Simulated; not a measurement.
# NOsCa3, PBE with spin-orbit coupling: a self-consistent calculation at fixed positions

Program: an electronic-structure code (development build), plane waves with its own PAW datasets. The cell is a known structure type with other elements put in, at an estimated volume. It was generated, and needn't be a real material.

## Input

Lengths are in Å, energies in eV and positions fractional. Keys for the starting density, mixing and convergence are left out.

```yaml
crystal:
  lattice:
    - [4.834203, 0.0, 0.0]
    - [0.0, 4.834203, 0.0]
    - [0.0, 0.0, 4.834203]
  atoms:
    - { symbol: "N", position: [0.0, 0.0, 0.0] }
    - { symbol: Os, position: [0.5, 0.5, 0.5] }
    - { symbol: Ca, position: [0.0, 0.5, 0.5] }
    - { symbol: Ca, position: [0.5, 0.0, 0.5] }
    - { symbol: Ca, position: [0.5, 0.5, 0.0] }
kpoints:
  mp_grid: { grid: [4, 4, 4], shift: [0.5, 0.5, 0.5] }
magnetization:
  noncollinear: true
  spin_orbit: true
scf:
  occupations: { method: fermi_dirac }
hamiltonian:
  pseudopotentials: { kind: paw_fr }
  xc: pbe
basis:
  ecutwfc: 420
```

## Result

- Free energy: -17241.0446 eV per cell, -3448.2089 eV per atom (its zero depends on the PAW datasets)
- Energy extrapolated to zero smearing: -17240.9375 eV per cell
- Valence electrons: 51
- k-points at the start of the run: 4
- Spin: spinor wavefunctions, with every site's spin moment under 0.01 μB

Electrons near each atom are the smooth valence density's integral over a sphere (radii in Å: N 1.02, Os 1.40, Ca 1.40). The spheres may overlap, only waves up to 11 Å⁻¹ are summed, and the values aren't ionic charges.

| Atom | Electrons |
|---|---|
| N 1 | 4.28 |
| Os 2 | 15.56 |
| Ca 3 | 8.98 |
| Ca 4 | 8.98 |
| Ca 5 | 8.98 |

Long-wave Fourier components of the smooth valence density, as its integral over the cell times exp(-iG·r), in electrons:

| h k l | d, Å | Re | Im |
|---|---|---|---|
| 0 0 1 | 4.834 | -16.1 | 0.00 |
| 0 1 0 | 4.834 | -16.1 | 0.00 |
| 1 0 0 | 4.834 | -16.1 | 0.00 |
| 0 1 1 | 3.418 | 8.12 | 0.00 |
| 0 1 -1 | 3.418 | 8.12 | 0.00 |
| 1 0 1 | 3.418 | 8.12 | 0.00 |
| 1 0 -1 | 3.418 | 8.12 | 0.00 |
| 1 1 0 | 3.418 | 8.12 | 0.00 |
| 1 -1 0 | 3.418 | 8.12 | 0.00 |
| 1 1 1 | 2.791 | 10.6 | 0.00 |
| 1 1 -1 | 2.791 | 10.6 | 0.00 |
| 1 -1 1 | 2.791 | 10.6 | 0.00 |
| 1 -1 -1 | 2.791 | 10.6 | 0.00 |
| 0 0 2 | 2.417 | 23.4 | 0.00 |

A later search on this cell and these settings reached a state 3.5 meV per atom lower, so the state above isn't the ground state.
